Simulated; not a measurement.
# Nb2Cr4, a composed functional: a self-consistent calculation at fixed positions

Program: an electronic-structure code (development build), plane waves with its own PAW datasets. The cell matches entry 1524739 of the Crystallography Open Database, at 1.022 times its volume per atom.

## Input

Lengths are in Å, energies in eV and positions fractional. Keys for the starting density, mixing and convergence are left out.

```yaml
crystal:
  lattice:
    - [0.0, 3.51273346, 3.51273346]
    - [3.51273346, 0.0, 3.51273346]
    - [3.51273346, 3.51273346, 0.0]
  atoms:
    - { symbol: Nb, position: [0.0, 0.0, 0.0] }
    - { symbol: Nb, position: [0.25, 0.25, 0.25] }
    - { symbol: Cr, position: [0.625, 0.625, 0.625] }
    - { symbol: Cr, position: [0.125, 0.625, 0.625] }
    - { symbol: Cr, position: [0.625, 0.625, 0.125] }
    - { symbol: Cr, position: [0.625, 0.125, 0.625] }
kpoints:
  mp_grid: { grid: [5, 5, 5], shift: [0.0, 0.0, 0.0] }
magnetization:
  spin_polarized: false
scf:
  occupations: { method: fermi_dirac }
  lower_state_search: "off"
hamiltonian:
  pseudopotentials: { kind: paw }
  xc: { exchange: r2scan, correlation: pbesol }
basis:
  ecutwfc: 500
```

## Result

- Free energy: -22685.6571 eV per cell, -3780.9428 eV per atom (its zero depends on the PAW datasets)
- Energy extrapolated to zero smearing: -22685.5684 eV per cell
- Valence electrons: 82
- k-points at the start of the run: 10
- Spin: not polarised

Electrons near each atom are the smooth valence density's integral over a sphere (radii in Å: Nb 1.40, Cr 1.40). The spheres may overlap, only waves up to 11 Å⁻¹ are summed, and the values aren't ionic charges.

| Atom | Electrons |
|---|---|
| Nb 1 | 11.25 |
| Nb 2 | 11.25 |
| Cr 3 | 13.82 |
| Cr 4 | 13.82 |
| Cr 5 | 13.82 |
| Cr 6 | 13.82 |

Long-wave Fourier components of the smooth valence density, as its integral over the cell times exp(-iG·r), in electrons:

| h k l | d, Å | Re | Im |
|---|---|---|---|
| 0 1 0 | 4.056 | -6.81 | 6.81 |
| 1 0 0 | 4.056 | -6.81 | 6.81 |
| 0 0 1 | 4.056 | -6.81 | 6.81 |
| 1 1 1 | 4.056 | -6.81 | -6.81 |
| 1 -1 0 | 2.484 | 10.5 | 0.00 |
| 0 1 -1 | 2.484 | 10.5 | 0.00 |
| 1 0 -1 | 2.484 | 10.5 | 0.00 |
| 1 2 1 | 2.484 | 10.5 | 0.00 |
| 2 1 1 | 2.484 | 10.5 | 0.00 |
| 1 1 2 | 2.484 | 10.5 | 0.00 |
| 0 2 1 | 2.118 | 13.9 | 13.9 |
| 1 2 0 | 2.118 | 13.9 | 13.9 |
| 1 -1 1 | 2.118 | 13.9 | -13.9 |
| 1 -1 -1 | 2.118 | 13.9 | 13.9 |

This state isn't known to be the ground state.
